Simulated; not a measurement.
# Mg3Dy, PBE: a self-consistent calculation at fixed positions

Program: an electronic-structure code (development build), plane waves with its own PAW datasets. The cell is a known structure type with other elements put in, at an estimated volume. It was generated, and needn't be a real material.

## Input

Lengths are in Å, energies in eV and positions fractional. Keys for the starting density, mixing and convergence are left out.

```yaml
crystal:
  lattice:
    - [0.0, 3.70962, 3.70962]
    - [3.70962, 0.0, 3.70962]
    - [3.70962, 3.70962, 0.0]
  atoms:
    - { symbol: Mg, position: [0.25, 0.25, 0.25] }
    - { symbol: Mg, position: [0.75, 0.75, 0.75] }
    - { symbol: Mg, position: [0.5, 0.5, 0.5] }
    - { symbol: Dy, position: [0.0, 0.0, 0.0] }
kpoints:
  mp_grid: { grid: [4, 4, 4], shift: [0.0, 0.0, 0.0] }
magnetization:
  spin_polarized: false
scf:
  occupations: { method: fermi_dirac }
  lower_state_search: "off"
hamiltonian:
  pseudopotentials: { kind: paw }
  xc: pbe
basis:
  ecutwfc: 420
```

## Result

- Free energy: -16373.5273 eV per cell, -4093.3818 eV per atom (its zero depends on the PAW datasets)
- Energy extrapolated to zero smearing: -16373.0915 eV per cell
- Valence electrons: 50
- k-points at the start of the run: 8
- Spin: not polarised

Electrons near each atom are the smooth valence density's integral over a sphere (radii in Å: Mg 1.40, Dy 1.40). The spheres may overlap, only waves up to 11 Å⁻¹ are summed, and the values aren't ionic charges.

| Atom | Electrons |
|---|---|
| Mg 1 | 8.93 |
| Mg 2 | 8.93 |
| Mg 3 | 8.86 |
| Dy 4 | 17.91 |

Long-wave Fourier components of the smooth valence density, as its integral over the cell times exp(-iG·r), in electrons:

| h k l | d, Å | Re | Im |
|---|---|---|---|
| 0 1 0 | 4.284 | 7.28 | 0.00 |
| 1 0 0 | 4.284 | 7.28 | 0.00 |
| 0 0 1 | 4.284 | 7.28 | 0.00 |
| 1 1 1 | 4.284 | 7.28 | 0.00 |
| 1 1 0 | 3.710 | 6.65 | 0.00 |
| 0 1 1 | 3.710 | 6.65 | 0.00 |
| 1 0 1 | 3.710 | 6.65 | 0.00 |
| 0 1 -1 | 2.623 | 31.3 | 0.00 |
| 1 0 -1 | 2.623 | 31.3 | 0.00 |
| 1 -1 0 | 2.623 | 31.3 | 0.00 |
| 1 2 1 | 2.623 | 31.3 | 0.00 |
| 2 1 1 | 2.623 | 31.3 | 0.00 |
| 1 1 2 | 2.623 | 31.3 | 0.00 |
| 1 -1 1 | 2.237 | 3.84 | 0.00 |

This state isn't known to be the ground state.
